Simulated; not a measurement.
# Ge8O16, PBE +U: a self-consistent calculation at fixed positions

Program: an electronic-structure code (development build), plane waves with its own PAW datasets. The cell is a crystal's, with a point defect. It was generated, and needn't be a real material.

## Input

Lengths are in Å, energies in eV and positions fractional. Keys for the starting density, mixing and convergence are left out.

```yaml
crystal:
  lattice:
    - [4.44373776, 4.44373776, 0.0]
    - [-4.44373776, 4.44373776, 0.0]
    - [0.0, 0.0, 5.86573384]
  atoms:
    - { symbol: Ge, position: [0.0, 0.012477791, 0.015915549] }
    - { symbol: Ge, position: [0.0, 0.012477791, 0.484084451] }
    - { symbol: Ge, position: [0.5, 0.5, 0.0] }
    - { symbol: Ge, position: [0.5, 0.5, 0.5] }
    - { symbol: Ge, position: [0.5, 0.0, 0.25] }
    - { symbol: Ge, position: [0.5, 0.0, 0.75] }
    - { symbol: Ge, position: [0.0, 0.5, 0.25] }
    - { symbol: Ge, position: [0.0, 0.480599631, 0.75] }
    - { symbol: O, position: [0.304, 0.0, 0.0] }
    - { symbol: O, position: [0.304, 0.0, 0.5] }
    - { symbol: O, position: [0.804, 0.5, 0.0] }
    - { symbol: O, position: [0.804, 0.5, 0.5] }
    - { symbol: O, position: [0.696, 0.0, 0.0] }
    - { symbol: O, position: [0.696, 0.0, 0.5] }
    - { symbol: O, position: [0.196, 0.5, 0.0] }
    - { symbol: O, position: [0.196, 0.5, 0.5] }
    - { symbol: O, position: [0.5, 0.696, 0.25] }
    - { symbol: O, position: [0.5, 0.696, 0.75] }
    - { symbol: O, position: [0.0, 0.196, 0.25] }
    - { symbol: O, position: [0.0, 0.196, 0.75] }
    - { symbol: O, position: [0.5, 0.304, 0.25] }
    - { symbol: O, position: [0.5, 0.304, 0.75] }
    - { symbol: O, position: [0.0, 0.804, 0.25] }
    - { symbol: O, position: [0.0, 0.804, 0.75], spin: 1.0 }
kpoints:
  mp_grid: { grid: [3, 3, 3], shift: [0.0, 0.0, 0.0] }
magnetization:
  spin_polarized: true
scf:
  occupations: { method: fermi_dirac }
hamiltonian:
  pseudopotentials: { kind: paw }
  xc: pbe
  hubbard:
    projectors: all-electron-ortho-atomic
    sites: [{ species: O, l: p, u_eff: 5.51 }]
basis:
  ecutwfc: 420
total_charge: 1
```

## Result

- Free energy: -43411.9355 eV per cell, -1808.8306 eV per atom (its zero depends on the PAW datasets)
- Energy extrapolated to zero smearing: -43411.9355 eV per cell
- Valence electrons: 207
- k-points at the start of the run: 8
- Spin: collinear

Electrons near each atom are the smooth valence density's integral over a sphere (radii in Å: Ge 1.40, O 0.95). The spheres may overlap, only waves up to 11 Å⁻¹ are summed, and the values aren't ionic charges. The spin moments are the program's own, from other spheres that don't overlap.

| Atom | Electrons | Spin moment, μB |
|---|---|---|
| Ge 1 | 14.16 | 0.00 |
| Ge 2 | 14.16 | 0.00 |
| Ge 3 | 14.05 | 0.00 |
| Ge 4 | 14.05 | 0.00 |
| Ge 5 | 14.04 | 0.00 |
| Ge 6 | 14.05 | 0.00 |
| Ge 7 | 14.04 | 0.00 |
| Ge 8 | 14.16 | 0.00 |
| O 9 | 5.84 | 0.01 |
| O 10 | 5.84 | 0.01 |
| O 11 | 5.84 | 0.01 |
| O 12 | 5.84 | 0.01 |
| O 13 | 5.84 | 0.01 |
| O 14 | 5.84 | 0.01 |
| O 15 | 5.84 | 0.01 |
| O 16 | 5.84 | 0.01 |
| O 17 | 5.84 | 0.00 |
| O 18 | 5.84 | 0.00 |
| O 19 | 5.95 | 0.00 |
| O 20 | 5.88 | 0.00 |
| O 21 | 5.85 | 0.00 |
| O 22 | 5.84 | 0.00 |
| O 23 | 5.85 | 0.00 |
| O 24 | 5.51 | 0.82 |

Long-wave Fourier components of the smooth valence density, as its integral over the cell times exp(-iG·r), in electrons:

| h k l | d, Å | Re | Im |
|---|---|---|---|
| 0 1 0 | 6.284 | -0.11 | -3.56 |
| 1 0 0 | 6.284 | -0.28 | 0.00 |
| 0 0 1 | 5.866 | 0.00 | -2.62 |
| 1 1 0 | 4.444 | -0.07 | -3.27 |
| 1 -1 0 | 4.444 | -0.07 | 3.27 |
| 0 1 1 | 4.288 | 1.47 | -2.21 |
| 0 1 -1 | 4.288 | -1.47 | 2.21 |
| 1 0 1 | 4.288 | 0.00 | -2.43 |
| 1 0 -1 | 4.288 | 0.00 | 2.43 |
| 1 1 1 | 3.542 | 1.33 | -2.06 |
| 1 1 -1 | 3.542 | -1.33 | 2.06 |
| 1 -1 1 | 3.542 | -1.33 | -2.06 |
| 1 -1 -1 | 3.542 | 1.33 | 2.06 |
| 0 2 0 | 3.142 | 84.6 | -0.88 |

This state isn't known to be the ground state.
